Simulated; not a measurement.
# MnNbF12BiNa, PBE: a self-consistent calculation at fixed positions

Program: an electronic-structure code (development build), plane waves with its own PAW datasets. The cell is a stack of two films. It was generated, and needn't be a real material.

## Input

Lengths are in Å, energies in eV and positions fractional. Keys for the starting density, mixing and convergence are left out.

```yaml
crystal:
  lattice:
    - [5.286498, -0.016877, -0.001374]
    - [-2.658459, 4.77414, 0.014997]
    - [-0.002566, 0.029658, 9.707787]
  atoms:
    - { symbol: Mn, position: [0.342928, 0.362891, 0.099488] }
    - { symbol: Nb, position: [0.043137, 0.774464, 0.322645] }
    - { symbol: F, position: [0.294466, 0.053447, 0.20349] }
    - { symbol: F, position: [0.848976, 0.946911, 0.381874] }
    - { symbol: F, position: [0.930977, 0.177401, 0.00758] }
    - { symbol: F, position: [0.766565, 0.449403, 0.440687] }
    - { symbol: F, position: [0.189176, 0.541433, 0.25631] }
    - { symbol: F, position: [0.777683, 0.594268, 0.158227] }
    - { symbol: Bi, position: [0.436444, 0.467748, 0.871346] }
    - { symbol: Na, position: [0.043712, 0.765683, 0.640078] }
    - { symbol: F, position: [0.070127, 0.182811, 0.502675] }
    - { symbol: F, position: [0.706092, 0.369669, 0.528193] }
    - { symbol: F, position: [0.492298, 0.820823, 0.509099] }
    - { symbol: F, position: [0.077032, 0.395686, 0.76414] }
    - { symbol: F, position: [0.448847, 0.170974, 0.75816] }
    - { symbol: F, position: [0.696146, 0.760587, 0.767748] }
kpoints:
  mp_grid: { grid: [4, 4, 2], shift: [0.0, 0.5, 0.5] }
magnetization:
  spin_polarized: false
scf:
  occupations: { method: cold, width: 0.0189 }
  lower_state_search: "off"
hamiltonian:
  pseudopotentials: { kind: paw }
  xc: pbe
total_charge: 2
basis:
  ecutwfc: 420
```

## Result

- Free energy: -32017.1434 eV per cell, -2001.0715 eV per atom (its zero depends on the PAW datasets)
- Energy extrapolated to zero smearing: -32017.1432 eV per cell
- Valence electrons: 134
- k-points at the start of the run: 16
- Spin: not polarised

Electrons near each atom are the smooth valence density's integral over a sphere (radii in Å: Mn 1.40, Nb 1.40, F 0.96, Bi 1.40, Na 1.40). The spheres may overlap, only waves up to 11 Å⁻¹ are summed, and the values aren't ionic charges.

| Atom | Electrons |
|---|---|
| Mn 1 | 14.54 |
| Nb 2 | 12.04 |
| F 3 | 6.78 |
| F 4 | 6.72 |
| F 5 | 6.53 |
| F 6 | 8.81 |
| F 7 | 6.72 |
| F 8 | 6.66 |
| Bi 9 | 13.36 |
| Na 10 | 8.27 |
| F 11 | 6.51 |
| F 12 | 8.70 |
| F 13 | 6.51 |
| F 14 | 6.65 |
| F 15 | 6.67 |
| F 16 | 6.78 |

Long-wave Fourier components of the smooth valence density, as its integral over the cell times exp(-iG·r), in electrons:

| h k l | d, Å | Re | Im |
|---|---|---|---|
| 0 0 1 | 9.708 | -7.34 | -6.50 |
| 0 0 2 | 4.854 | -6.85 | 0.01 |
| 0 1 0 | 4.766 | -19.5 | -5.16 |
| 1 -1 0 | 4.636 | 23.0 | -8.67 |
| 1 0 0 | 4.611 | 6.33 | -6.98 |
| 0 1 1 | 4.288 | -8.08 | -19.8 |
| 0 1 -1 | 4.268 | -17.9 | -14.6 |
| 1 -1 -1 | 4.189 | 28.7 | 10.2 |
| 1 -1 1 | 4.178 | 10.9 | 10.7 |
| 1 0 1 | 4.169 | -21.2 | -27.7 |
| 1 0 -1 | 4.161 | -9.26 | -3.13 |
| 0 1 2 | 3.411 | -3.72 | -15.5 |
| 0 1 -2 | 3.390 | 7.63 | -18.2 |
| 1 -1 -2 | 3.358 | 13.1 | 12.3 |

This state isn't known to be the ground state.
